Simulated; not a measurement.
# Na2O4PtPd2, a composed functional: a self-consistent calculation at fixed positions

Program: an electronic-structure code (development build), plane waves with its own PAW datasets. The cell is a stack of two films. It was generated, and needn't be a real material.

## Input

Lengths are in Å, energies in eV and positions fractional. Keys for the starting density, mixing and convergence are left out.

```yaml
crystal:
  lattice:
    - [4.853585, -0.00254, -0.003606]
    - [0.001588, -3.037211, 0.00222]
    - [-0.008732, -0.008599, 11.802222]
  atoms:
    - { symbol: Na, position: [0.119195, 0.421935, 0.325991] }
    - { symbol: Na, position: [0.056274, 0.305825, 0.036406] }
    - { symbol: O, position: [0.612181, 0.318945, 0.304249] }
    - { symbol: O, position: [0.557336, 0.321858, 0.078839] }
    - { symbol: Pt, position: [0.591096, 0.856932, 0.187593] }
    - { symbol: Pd, position: [0.272, 0.710781, 0.517828] }
    - { symbol: Pd, position: [0.198024, 0.827829, 0.773675] }
    - { symbol: O, position: [0.737396, 0.307655, 0.618151] }
    - { symbol: O, position: [0.776862, 0.262736, 0.907471] }
kpoints:
  mp_grid: { grid: [4, 6, 2], shift: [0.5, 0.5, 0.0] }
magnetization:
  spin_polarized: false
scf:
  occupations: { method: fermi_dirac, width: 0.0639 }
  lower_state_search: "off"
hamiltonian:
  pseudopotentials: { kind: paw }
  xc: { exchange: rpbe, correlation: pbe }
basis:
  ecutwfc: 420
```

## Result

- Free energy: -31739.8794 eV per cell, -3526.6533 eV per atom (its zero depends on the PAW datasets)
- Energy extrapolated to zero smearing: -31739.7718 eV per cell
- Valence electrons: 96
- k-points at the start of the run: 24
- Spin: not polarised

Electrons near each atom are the smooth valence density's integral over a sphere (radii in Å: Na 1.40, O 0.95, Pt 1.40, Pd 1.40). The spheres may overlap, only waves up to 11 Å⁻¹ are summed, and the values aren't ionic charges.

| Atom | Electrons |
|---|---|
| Na 1 | 8.35 |
| Na 2 | 8.45 |
| O 3 | 5.59 |
| O 4 | 5.61 |
| Pt 5 | 17.33 |
| Pd 6 | 16.85 |
| Pd 7 | 16.71 |
| O 8 | 5.16 |
| O 9 | 5.26 |

Long-wave Fourier components of the smooth valence density, as its integral over the cell times exp(-iG·r), in electrons:

| h k l | d, Å | Re | Im |
|---|---|---|---|
| 0 0 1 | 11.802 | 0.13 | -7.56 |
| 0 0 2 | 5.901 | -6.62 | -8.31 |
| 1 0 0 | 4.854 | -5.37 | -12.8 |
| 1 0 -1 | 4.491 | -14.2 | 0.88 |
| 1 0 1 | 4.487 | 15.3 | 31.3 |
| 0 0 3 | 3.934 | -11.3 | 0.19 |
| 1 0 -2 | 3.751 | -2.92 | -17.5 |
| 1 0 2 | 3.746 | 13.8 | 8.83 |
| 1 0 -3 | 3.058 | 31.6 | 16.6 |
| 1 0 3 | 3.054 | -2.67 | 0.78 |
| 0 1 0 | 3.037 | -4.54 | 4.17 |
| 0 0 4 | 2.951 | 13.7 | -18.0 |
| 0 1 1 | 2.942 | -1.88 | -7.73 |
| 0 1 -1 | 2.940 | 14.6 | -19.7 |

This state isn't known to be the ground state.
